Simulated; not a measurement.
# Ga4Te4Cl4, r2SCAN: a self-consistent calculation at fixed positions

Program: an electronic-structure code (development build), plane waves with its own PAW datasets. The cell is a crystal's, with a point defect. It was generated, and needn't be a real material.

## Input

Lengths are in Å, energies in eV and positions fractional. Keys for the starting density, mixing and convergence are left out.

```yaml
crystal:
  lattice:
    - [5.917377, 0.021701, 0.055634]
    - [0.053644, 14.53805, -0.020112]
    - [0.038807, -0.005675, 4.060368]
  atoms:
    - { symbol: Ga, position: [0.033277, 0.323784, 0.969423] }
    - { symbol: Te, position: [0.958009, 0.701396, 0.019571] }
    - { symbol: Ga, position: [0.499884, 0.192857, 0.509318] }
    - { symbol: Ga, position: [0.468159, 0.823466, 0.511802] }
    - { symbol: Cl, position: [0.271088, 0.427012, 0.032383] }
    - { symbol: Cl, position: [0.740797, 0.561943, 0.993699] }
    - { symbol: Cl, position: [0.738803, 0.071595, 0.508036] }
    - { symbol: Cl, position: [0.231916, 0.933526, 0.475634] }
    - { symbol: Te, position: [0.239707, 0.158709, 0.983217] }
    - { symbol: Te, position: [0.744657, 0.843352, 0.00159] }
    - { symbol: Te, position: [0.755618, 0.340033, 0.481025] }
    - { symbol: Ga, position: [0.262983, 0.643735, 0.486916] }
kpoints:
  mp_grid: { grid: [3, 2, 5], shift: [0.5, 0.0, 0.5] }
magnetization:
  spin_polarized: false
scf:
  occupations: { method: gaussian, width: 0.0412 }
  lower_state_search: "off"
hamiltonian:
  pseudopotentials: { kind: paw }
  xc: r2scan
basis:
  ecutwfc: 500
```

## Result

- Free energy: -47479.8857 eV per cell, -3956.6571 eV per atom (its zero depends on the PAW datasets)
- Energy extrapolated to zero smearing: -47479.8857 eV per cell
- Valence electrons: 144
- k-points at the start of the run: 16
- Spin: not polarised

Electrons near each atom are the smooth valence density's integral over a sphere (radii in Å: Ga 1.40, Te 1.40, Cl 1.28). The spheres may overlap, only waves up to 11 Å⁻¹ are summed, and the values aren't ionic charges.

| Atom | Electrons |
|---|---|
| Ga 1 | 12.26 |
| Te 2 | 14.25 |
| Ga 3 | 12.13 |
| Ga 4 | 12.20 |
| Cl 5 | 6.29 |
| Cl 6 | 6.18 |
| Cl 7 | 6.22 |
| Cl 8 | 6.28 |
| Te 9 | 14.17 |
| Te 10 | 14.31 |
| Te 11 | 14.20 |
| Ga 12 | 11.70 |

Long-wave Fourier components of the smooth valence density, as its integral over the cell times exp(-iG·r), in electrons:

| h k l | d, Å | Re | Im |
|---|---|---|---|
| 0 1 0 | 14.538 | 0.57 | -0.94 |
| 0 2 0 | 7.269 | -39.0 | 4.77 |
| 1 0 0 | 5.917 | 0.61 | 0.92 |
| 1 1 0 | 5.494 | -21.1 | 0.11 |
| 1 -1 0 | 5.466 | -10.7 | -2.50 |
| 0 3 0 | 4.846 | -2.39 | 0.39 |
| 1 2 0 | 4.605 | -25.3 | -1.28 |
| 1 -2 0 | 4.572 | 21.0 | -2.90 |
| 0 0 1 | 4.060 | 1.87 | -0.45 |
| 0 1 -1 | 3.913 | -11.3 | 1.18 |
| 0 1 1 | 3.907 | -4.41 | 5.49 |
| 1 3 0 | 3.763 | 40.0 | -4.09 |
| 1 -3 0 | 3.735 | 32.2 | 9.72 |
| 0 4 0 | 3.634 | -33.2 | -2.73 |

This state isn't known to be the ground state.
